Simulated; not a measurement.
# Sr2CuO4, r2SCAN: a self-consistent calculation at fixed positions

Program: an electronic-structure code (development build), plane waves with its own PAW datasets. The cell is a known structure type with other elements put in, at an estimated volume. It was generated, and needn't be a real material.

## Input

Lengths are in Å, energies in eV and positions fractional. Keys for the starting density, mixing and convergence are left out.

```yaml
crystal:
  lattice:
    - [0.0, 3.919779, 0.0]
    - [3.919779, 0.0, 0.0]
    - [1.9598895, 1.9598895, -6.43102932]
  atoms:
    - { symbol: Sr, position: [0.3538, 0.3538, 0.2924] }
    - { symbol: Sr, position: [0.6462, 0.6462, 0.7076] }
    - { symbol: Cu, position: [0.0, 0.0, 0.0] }
    - { symbol: O, position: [0.5, 0.0, 0.0] }
    - { symbol: O, position: [0.0, 0.5, 0.0] }
    - { symbol: O, position: [0.163, 0.163, 0.674] }
    - { symbol: O, position: [0.837, 0.837, 0.326] }
kpoints:
  mp_grid: { grid: [5, 5, 3], shift: [0.5, 0.5, 0.5] }
magnetization:
  spin_polarized: true
scf:
  occupations: { method: fermi_dirac }
hamiltonian:
  pseudopotentials: { kind: paw }
  xc: r2scan
basis:
  ecutwfc: 500
```

## Result

- Free energy: -16019.1118 eV per cell, -2288.4445 eV per atom (its zero depends on the PAW datasets)
- Energy extrapolated to zero smearing: -16019.0455 eV per cell
- Valence electrons: 63
- k-points at the start of the run: 24
- Spin: collinear, with every site's spin moment under 0.01 μB

Electrons near each atom are the smooth valence density's integral over a sphere (radii in Å: Sr 1.40, Cu 1.40, O 0.95). The spheres may overlap, only waves up to 11 Å⁻¹ are summed, and the values aren't ionic charges.

| Atom | Electrons |
|---|---|
| Sr 1 | 8.03 |
| Sr 2 | 8.03 |
| Cu 3 | 19.11 |
| O 4 | 5.63 |
| O 5 | 5.63 |
| O 6 | 5.56 |
| O 7 | 5.56 |

Long-wave Fourier components of the smooth valence density, as its integral over the cell times exp(-iG·r), in electrons:

| h k l | d, Å | Re | Im |
|---|---|---|---|
| 0 0 1 | 6.431 | 19.5 | 0.00 |
| 0 1 0 | 3.749 | 13.8 | 0.00 |
| 0 1 1 | 3.749 | 13.8 | 0.00 |
| 1 0 0 | 3.749 | 13.8 | 0.00 |
| 1 0 1 | 3.749 | 13.8 | 0.00 |
| 0 0 2 | 3.216 | 9.90 | 0.00 |
| 0 1 2 | 2.893 | 13.5 | 0.00 |
| 0 1 -1 | 2.893 | 13.5 | 0.00 |
| 1 0 2 | 2.893 | 13.5 | 0.00 |
| 1 0 -1 | 2.893 | 13.5 | 0.00 |
| 1 1 1 | 2.772 | 22.3 | 0.00 |
| 1 -1 0 | 2.772 | 22.3 | 0.00 |
| 1 1 0 | 2.545 | -0.38 | 0.00 |
| 1 1 2 | 2.545 | -0.38 | 0.00 |

This state isn't known to be the ground state.
